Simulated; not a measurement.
# Mg2Se2, PBE: a self-consistent calculation at fixed positions

Program: an electronic-structure code (development build), plane waves with its own PAW datasets. The cell is a known structure type with other elements put in, then strained and with its atoms displaced. It was generated, and needn't be a real material.

## Input

Lengths are in Å, energies in eV and positions fractional. Keys for the starting density, mixing and convergence are left out.

```yaml
crystal:
  lattice:
    - [2.090848, 3.422984, 0.041121]
    - [-2.172857, 3.470332, 0.06548]
    - [-0.039721, 0.100358, 6.734706]
  atoms:
    - { symbol: Mg, position: [0.314388, 0.317336, 0.985063] }
    - { symbol: Mg, position: [0.690538, 0.654643, 0.501757] }
    - { symbol: Se, position: [0.338469, 0.32903, 0.358817] }
    - { symbol: Se, position: [0.614869, 0.693587, 0.860893] }
kpoints:
  mp_grid: { grid: [5, 5, 3], shift: [0.5, 0.0, 0.5] }
magnetization:
  spin_polarized: false
scf:
  occupations: { method: fermi_dirac }
  lower_state_search: "off"
hamiltonian:
  pseudopotentials: { kind: paw }
  xc: pbe
basis:
  ecutwfc: 420
```

## Result

- Free energy: -14790.5338 eV per cell, -3697.6334 eV per atom (its zero depends on the PAW datasets)
- Energy extrapolated to zero smearing: -14790.5338 eV per cell
- Valence electrons: 52
- k-points at the start of the run: 38
- Spin: not polarised

Electrons near each atom are the smooth valence density's integral over a sphere (radii in Å: Mg 1.40, Se 1.40). The spheres may overlap, only waves up to 11 Å⁻¹ are summed, and the values aren't ionic charges.

| Atom | Electrons |
|---|---|
| Mg 1 | 9.11 |
| Mg 2 | 9.10 |
| Se 3 | 15.19 |
| Se 4 | 15.24 |

Long-wave Fourier components of the smooth valence density, as its integral over the cell times exp(-iG·r), in electrons:

| h k l | d, Å | Re | Im |
|---|---|---|---|
| 0 0 1 | 6.732 | 0.09 | 0.80 |
| 0 1 0 | 3.662 | -17.6 | 0.09 |
| 1 0 0 | 3.589 | -21.4 | -2.22 |
| 1 1 0 | 3.445 | -19.4 | -1.46 |
| 0 0 2 | 3.366 | 10.2 | 24.4 |
| 0 1 1 | 3.252 | -13.6 | 1.56 |
| 0 1 -1 | 3.183 | 17.4 | -0.22 |
| 1 0 1 | 3.175 | -14.6 | -4.65 |
| 1 0 -1 | 3.158 | 10.8 | -0.24 |
| 1 1 1 | 3.105 | 15.3 | -0.93 |
| 1 1 -1 | 3.030 | -14.8 | -2.24 |
| 0 1 2 | 2.510 | -4.20 | -8.51 |
| 1 0 2 | 2.463 | 0.30 | -11.5 |
| 0 1 -2 | 2.447 | -5.43 | 7.62 |

This state isn't known to be the ground state.
